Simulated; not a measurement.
# B2Ni3Er, r2SCAN: a self-consistent calculation at fixed positions

Program: an electronic-structure code (development build), plane waves with its own PAW datasets. The cell is a known structure type with other elements put in, at an estimated volume. It was generated, and needn't be a real material.

## Input

Lengths are in Å, energies in eV and positions fractional. Keys for the starting density, mixing and convergence are left out.

```yaml
crystal:
  lattice:
    - [5.164948, 0.0, 0.0]
    - [2.582474, -4.477912, 0.0]
    - [0.06201, 0.0, -2.960435]
  atoms:
    - { symbol: B, position: [0.333, 0.334, 0.0] }
    - { symbol: B, position: [0.667, 0.666, 0.0] }
    - { symbol: Ni, position: [0.5, 0.5, 0.5] }
    - { symbol: Ni, position: [0.0, 0.5, 0.5] }
    - { symbol: Ni, position: [0.5, 0.0, 0.5] }
    - { symbol: Er, position: [0.0, 0.0, 0.0] }
kpoints:
  mp_grid: { grid: [4, 4, 6], shift: [0.0, 0.5, 0.0] }
magnetization:
  spin_polarized: false
scf:
  occupations: { method: fermi_dirac, width: 0.0118 }
  lower_state_search: standard
hamiltonian:
  pseudopotentials: { kind: paw }
  xc: r2scan
basis:
  ecutwfc: 500
```

## Result

- Free energy: -29947.8302 eV per cell, -4991.3050 eV per atom (its zero depends on the PAW datasets)
- Energy extrapolated to zero smearing: -29947.8243 eV per cell
- Valence electrons: 82
- k-points at the start of the run: 32
- Spin: not polarised

Electrons near each atom are the smooth valence density's integral over a sphere (radii in Å: B 1.15, Ni 1.38, Er 1.40). The spheres may overlap, only waves up to 11 Å⁻¹ are summed, and the values aren't ionic charges.

| Atom | Electrons |
|---|---|
| B 1 | 2.86 |
| B 2 | 2.86 |
| Ni 3 | 18.20 |
| Ni 4 | 18.20 |
| Ni 5 | 18.19 |
| Er 6 | 20.07 |

Long-wave Fourier components of the smooth valence density, as its integral over the cell times exp(-iG·r), in electrons:

| h k l | d, Å | Re | Im |
|---|---|---|---|
| 0 1 0 | 4.478 | -0.09 | 0.00 |
| 1 0 0 | 4.473 | -0.06 | 0.00 |
| 1 1 0 | 4.473 | -0.06 | 0.00 |
| 0 0 1 | 2.960 | -23.5 | 0.00 |
| 1 2 0 | 2.584 | 2.42 | 0.00 |
| 1 -1 0 | 2.584 | 2.42 | 0.00 |
| 2 1 0 | 2.582 | 2.42 | 0.00 |
| 1 0 1 | 2.490 | 24.0 | 0.00 |
| 1 1 1 | 2.490 | 24.0 | 0.00 |
| 0 1 1 | 2.470 | 23.9 | 0.00 |
| 0 1 -1 | 2.470 | 23.9 | 0.00 |
| 1 0 -1 | 2.448 | 23.8 | 0.00 |
| 1 1 -1 | 2.448 | 23.8 | 0.00 |
| 0 2 0 | 2.239 | 45.1 | 0.00 |

This state isn't known to be the ground state.
